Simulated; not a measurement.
# Sn2La6H4, a composed functional: a self-consistent calculation at fixed positions

Program: an electronic-structure code (development build), plane waves with its own PAW datasets. The cell is a known structure type with other elements put in, then strained and with its atoms displaced. It was generated, and needn't be a real material.

## Input

Lengths are in Å, energies in eV and positions fractional. Keys for the starting density, mixing and convergence are left out.

```yaml
crystal:
  lattice:
    - [4.839757, 6.049325, -0.079193]
    - [4.750785, -5.979954, 0.074568]
    - [0.002723, 0.070586, -5.421786]
  atoms:
    - { symbol: Sn, position: [0.714726, 0.300709, 0.765979] }
    - { symbol: Sn, position: [0.314367, 0.71389, 0.264958] }
    - { symbol: La, position: [0.101418, 0.880059, 0.720495] }
    - { symbol: La, position: [0.894541, 0.131015, 0.256487] }
    - { symbol: La, position: [0.602336, 0.792801, 0.762267] }
    - { symbol: La, position: [0.440306, 0.194313, 0.2912] }
    - { symbol: La, position: [0.793827, 0.587948, 0.270019] }
    - { symbol: La, position: [0.165495, 0.412414, 0.740782] }
    - { symbol: H, position: [0.154547, 0.146461, 0.997667] }
    - { symbol: H, position: [0.840105, 0.859531, 0.496944] }
    - { symbol: H, position: [0.849025, 0.851463, 0.018615] }
    - { symbol: H, position: [0.144016, 0.148733, 0.515452] }
kpoints:
  mp_grid: { grid: [3, 3, 4], shift: [0.0, 0.0, 0.5] }
magnetization:
  spin_polarized: false
scf:
  occupations: { method: fermi_dirac, width: 0.0291 }
  lower_state_search: "off"
hamiltonian:
  pseudopotentials: { kind: paw }
  xc: { exchange: { slater: 0.77, b88: 0.23 }, correlation: pbe }
basis:
  ecutwfc: 420
```

## Result

- Free energy: -48244.9664 eV per cell, -4020.4139 eV per atom (its zero depends on the PAW datasets)
- Energy extrapolated to zero smearing: -48244.9474 eV per cell
- Valence electrons: 98
- k-points at the start of the run: 18
- Spin: not polarised

Electrons near each atom are the smooth valence density's integral over a sphere (radii in Å: Sn 1.40, La 1.40, H 0.66). The spheres may overlap, only waves up to 11 Å⁻¹ are summed, and the values aren't ionic charges.

| Atom | Electrons |
|---|---|
| Sn 1 | 12.24 |
| Sn 2 | 12.18 |
| La 3 | 8.18 |
| La 4 | 8.20 |
| La 5 | 8.17 |
| La 6 | 8.14 |
| La 7 | 8.19 |
| La 8 | 8.16 |
| H 9 | 0.60 |
| H 10 | 0.65 |
| H 11 | 0.63 |
| H 12 | 0.64 |

Long-wave Fourier components of the smooth valence density, as its integral over the cell times exp(-iG·r), in electrons:

| h k l | d, Å | Re | Im |
|---|---|---|---|
| 1 0 0 | 7.552 | 0.26 | 4.03 |
| 0 1 0 | 7.445 | -1.64 | 0.10 |
| 1 -1 0 | 6.013 | -8.56 | 0.89 |
| 0 0 1 | 5.420 | -4.49 | 0.12 |
| 1 1 0 | 4.795 | 13.3 | -3.88 |
| 1 0 1 | 4.439 | -6.78 | 6.99 |
| 0 1 -1 | 4.415 | -6.67 | 0.36 |
| 1 0 -1 | 4.369 | 6.24 | -1.14 |
| 0 1 1 | 4.350 | 5.53 | -1.93 |
| 1 -1 1 | 4.079 | -0.47 | 2.54 |
| 1 -1 -1 | 3.975 | -0.42 | 1.33 |
| 2 0 0 | 3.776 | -15.4 | -0.54 |
| 0 2 0 | 3.722 | -21.2 | 0.82 |
| 2 -1 0 | 3.718 | 14.9 | 2.53 |

This state isn't known to be the ground state.
